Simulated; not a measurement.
# O2Nd2F2, r2SCAN with spin-orbit coupling: a self-consistent calculation at fixed positions

Program: an electronic-structure code (development build), plane waves with its own PAW datasets. The cell is strained, with displaced atoms. It was generated, and needn't be a real material.

## Input

Lengths are in Å, energies in eV and positions fractional. Keys for the starting density, mixing and convergence are left out.

```yaml
crystal:
  lattice:
    - [1.992154, 3.436799, 0.002626]
    - [-2.009975, 3.447089, 0.075457]
    - [-0.114692, -2.21996, 6.441792]
  atoms:
    - { symbol: O, position: [0.119418, 0.173492, 0.374509] }
    - { symbol: O, position: [0.852372, 0.883946, 0.624653] }
    - { symbol: Nd, position: [0.219608, 0.220556, 0.715779], spin: 3, spin_axis: [-0.01683, -0.32577, 0.9453] }
    - { symbol: Nd, position: [0.741565, 0.759517, 0.278067], spin: 3, spin_axis: [-0.01683, -0.32577, 0.9453] }
    - { symbol: F, position: [0.361504, 0.425125, 0.117244] }
    - { symbol: F, position: [0.617986, 0.634892, 0.887829] }
kpoints:
  mp_grid: { grid: [5, 5, 3], shift: [0.0, 0.0, 0.5] }
magnetization:
  noncollinear: true
  spin_orbit: true
scf:
  occupations: { method: fermi_dirac }
hamiltonian:
  pseudopotentials: { kind: paw_fr }
  xc: r2scan
basis:
  ecutwfc: 500
```

## Result

- Free energy: -17428.4416 eV per cell, -2904.7403 eV per atom (its zero depends on the PAW datasets)
- Energy extrapolated to zero smearing: -17428.4415 eV per cell
- Valence electrons: 54
- k-points at the start of the run: 75
- Spin: spinor wavefunctions
- Total spin moment of the cell: about (-0.1, -1.9, 5.6) μB

Electrons near each atom are the smooth valence density's integral over a sphere (radii in Å: O 0.95, Nd 1.40, F 0.96). The spheres may overlap, only waves up to 11 Å⁻¹ are summed, and the values aren't ionic charges. The spin moments are the program's own, under a smooth weight round each atom that overlaps its neighbours', so an atom can show some of a neighbour's spin and they needn't add up to the total.

| Atom | Electrons | Spin moment (x, y, z), μB |
|---|---|---|
| O 1 | 5.77 | 0.00, -0.03, 0.07 |
| O 2 | 5.76 | 0.00, -0.02, 0.06 |
| Nd 3 | 11.54 | -0.05, -0.92, 2.66 |
| Nd 4 | 11.57 | -0.05, -0.92, 2.65 |
| F 5 | 6.76 | 0.00, -0.01, 0.03 |
| F 6 | 6.75 | 0.00, -0.01, 0.03 |

Long-wave Fourier components of the smooth valence density, as its integral over the cell times exp(-iG·r), in electrons:

| h k l | d, Å | Re | Im |
|---|---|---|---|
| 0 0 1 | 6.463 | -2.55 | -0.27 |
| 0 1 0 | 3.437 | -1.24 | 0.76 |
| 1 0 0 | 3.386 | -0.44 | 0.20 |
| 1 1 -1 | 3.375 | 1.47 | -0.04 |
| 1 0 -1 | 3.273 | -14.4 | -1.48 |
| 1 1 0 | 3.267 | -14.5 | -2.57 |
| 0 0 2 | 3.232 | -11.8 | -0.55 |
| 0 1 -1 | 3.219 | -15.2 | -0.43 |
| 0 1 1 | 2.879 | -7.60 | 4.77 |
| 1 0 1 | 2.785 | -7.90 | 0.32 |
| 1 1 -2 | 2.776 | -7.32 | 3.49 |
| 1 0 -2 | 2.605 | 3.63 | 0.38 |
| 1 1 1 | 2.603 | 6.73 | 0.20 |
| 0 1 -2 | 2.530 | 1.45 | 0.45 |

This state isn't known to be the ground state. An open f shell has many self-consistent states, and a run often ends in a higher one.
